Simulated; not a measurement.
# Bi2N4CeBr, r2SCAN: a self-consistent calculation at fixed positions

Program: an electronic-structure code (development build), plane waves with its own PAW datasets. The cell is a known structure type with other elements put in, then strained and with its atoms displaced. It was generated, and needn't be a real material.

## Input

Lengths are in Å, energies in eV and positions fractional. Keys for the starting density, mixing and convergence are left out.

```yaml
crystal:
  lattice:
    - [3.718915, -0.080431, 0.212035]
    - [-0.080431, 4.146085, -0.041537]
    - [0.50148, -0.098238, 8.942477]
  atoms:
    - { symbol: Bi, position: [0.461158, 0.469963, 0.724709] }
    - { symbol: Bi, position: [0.463831, 0.48691, 0.257412] }
    - { symbol: "N", position: [0.521629, 0.003378, 0.836657] }
    - { symbol: "N", position: [0.974109, 0.505219, 0.862277] }
    - { symbol: "N", position: [0.387098, 0.948874, 0.18435] }
    - { symbol: "N", position: [0.932317, 0.501175, 0.164914] }
    - { symbol: Ce, position: [0.969117, 0.010607, 0.001606] }
    - { symbol: Br, position: [0.056275, 0.98929, 0.484439] }
kpoints:
  mp_grid: { grid: [5, 4, 2], shift: [0.0, 0.0, 0.0] }
magnetization:
  spin_polarized: false
scf:
  occupations: { method: fermi_dirac }
  lower_state_search: standard
hamiltonian:
  pseudopotentials: { kind: paw }
  xc: r2scan
total_charge: -1
basis:
  ecutwfc: 500
```

## Result

- Free energy: -35730.5391 eV per cell, -4466.3174 eV per atom (its zero depends on the PAW datasets)
- Energy extrapolated to zero smearing: -35730.4588 eV per cell
- Valence electrons: 70
- k-points at the start of the run: 22
- Spin: not polarised

Electrons near each atom are the smooth valence density's integral over a sphere (radii in Å: Bi 1.40, N 1.02, Ce 1.40, Br 1.40). The spheres may overlap, only waves up to 11 Å⁻¹ are summed, and the values aren't ionic charges.

| Atom | Electrons |
|---|---|
| Bi 1 | 12.95 |
| Bi 2 | 13.41 |
| N 3 | 4.84 |
| N 4 | 4.90 |
| N 5 | 4.90 |
| N 6 | 5.11 |
| Ce 7 | 9.54 |
| Br 8 | 6.19 |

Long-wave Fourier components of the smooth valence density, as its integral over the cell times exp(-iG·r), in electrons:

| h k l | d, Å | Re | Im |
|---|---|---|---|
| 0 0 1 | 8.898 | 11.5 | -1.63 |
| 0 0 2 | 4.449 | -16.5 | -0.44 |
| 0 1 0 | 4.143 | -8.92 | -1.51 |
| 0 1 -1 | 3.781 | 1.11 | 0.09 |
| 0 1 1 | 3.731 | 5.35 | 0.34 |
| 1 0 0 | 3.699 | -7.93 | -4.34 |
| 1 0 1 | 3.560 | 3.38 | 2.37 |
| 1 0 -1 | 3.288 | 6.79 | 4.08 |
| 0 1 -2 | 3.059 | 21.0 | -1.27 |
| 1 0 2 | 3.015 | 21.9 | 5.63 |
| 0 1 2 | 3.006 | 21.3 | 3.63 |
| 0 0 3 | 2.966 | -6.65 | 2.95 |
| 1 -1 0 | 2.815 | 8.19 | -1.44 |
| 1 -1 1 | 2.762 | -8.07 | 0.34 |

This state isn't known to be the ground state.
